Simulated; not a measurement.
# F6IrPd, PBEsol with spin-orbit coupling: a self-consistent calculation at fixed positions

Program: an electronic-structure code (development build), plane waves with its own PAW datasets. The cell is a known structure type with other elements put in, then strained and with its atoms displaced. It was generated, and needn't be a real material.

## Input

Lengths are in Å, energies in eV and positions fractional. Keys for the starting density, mixing and convergence are left out.

```yaml
crystal:
  lattice:
    - [2.483353, 4.397009, 0.008439]
    - [-2.516369, 4.416071, -0.059703]
    - [0.072488, -2.964398, 4.438768]
  atoms:
    - { symbol: F, position: [0.250146, 0.656571, 0.735179] }
    - { symbol: F, position: [0.929627, 0.266034, 0.815271] }
    - { symbol: F, position: [0.595831, 0.918421, 0.766971] }
    - { symbol: F, position: [0.772395, 0.328206, 0.192718] }
    - { symbol: F, position: [0.078129, 0.726149, 0.138259] }
    - { symbol: F, position: [0.386287, 0.110492, 0.23629] }
    - { symbol: Ir, position: [0.550517, 0.467269, 0.493145], spin: 1, spin_axis: [0.01358, -0.55533, 0.83152] }
    - { symbol: Pd, position: [0.943466, 0.01941, 0.989166], spin: 1, spin_axis: [0.01358, -0.55533, 0.83152] }
kpoints:
  mp_grid: { grid: [4, 5, 4], shift: [0.5, 0.5, 0.0] }
magnetization:
  noncollinear: true
  spin_orbit: true
scf:
  occupations: { method: fermi_dirac }
hamiltonian:
  pseudopotentials: { kind: paw_fr }
  xc: pbesol
basis:
  ecutwfc: 420
```

## Result

- Free energy: -23526.6328 eV per cell, -2940.8291 eV per atom (its zero depends on the PAW datasets)
- Energy extrapolated to zero smearing: -23526.5705 eV per cell
- Valence electrons: 77
- k-points at the start of the run: 80
- Spin: spinor wavefunctions
- Total spin moment of the cell: about (0.3, -0.1, 0.1) μB

Electrons near each atom are the smooth valence density's integral over a sphere (radii in Å: F 0.96, Ir 1.40, Pd 1.40). The spheres may overlap, only waves up to 11 Å⁻¹ are summed, and the values aren't ionic charges. The spin moments are the program's own, under a smooth weight round each atom that overlaps its neighbours', so an atom can show some of a neighbour's spin and they needn't add up to the total.

| Atom | Electrons | Spin moment (x, y, z), μB |
|---|---|---|
| F 1 | 6.73 | 0.01, 0.00, 0.00 |
| F 2 | 6.76 | 0.04, -0.01, 0.01 |
| F 3 | 6.83 | 0.04, -0.03, 0.02 |
| F 4 | 7.38 | 0.03, -0.01, 0.01 |
| F 5 | 6.83 | 0.03, -0.01, 0.01 |
| F 6 | 6.71 | 0.03, -0.01, 0.01 |
| Ir 7 | 15.97 | 0.11, -0.02, 0.05 |
| Pd 8 | 20.63 | 0.11, -0.07, 0.03 |

Long-wave Fourier components of the smooth valence density, as its integral over the cell times exp(-iG·r), in electrons:

| h k l | d, Å | Re | Im |
|---|---|---|---|
| 0 0 1 | 4.420 | 10.6 | 1.79 |
| 1 1 -1 | 4.196 | 1.22 | 3.17 |
| 1 0 0 | 4.142 | 3.24 | 7.64 |
| 0 1 0 | 4.107 | 3.82 | -5.35 |
| 0 1 -1 | 3.695 | 30.1 | -1.45 |
| 1 1 0 | 3.650 | 25.7 | 1.93 |
| 1 0 -1 | 3.598 | 28.0 | 1.64 |
| 1 1 -2 | 2.664 | 13.4 | 4.96 |
| 1 0 1 | 2.656 | 21.7 | 3.21 |
| 0 1 1 | 2.602 | 12.4 | 0.88 |
| 1 2 -1 | 2.541 | 8.22 | 1.76 |
| 2 1 -1 | 2.524 | 1.83 | 3.37 |
| 1 -1 0 | 2.499 | -1.20 | 1.29 |
| 0 1 -2 | 2.297 | -6.25 | -3.23 |

This state isn't known to be the ground state.
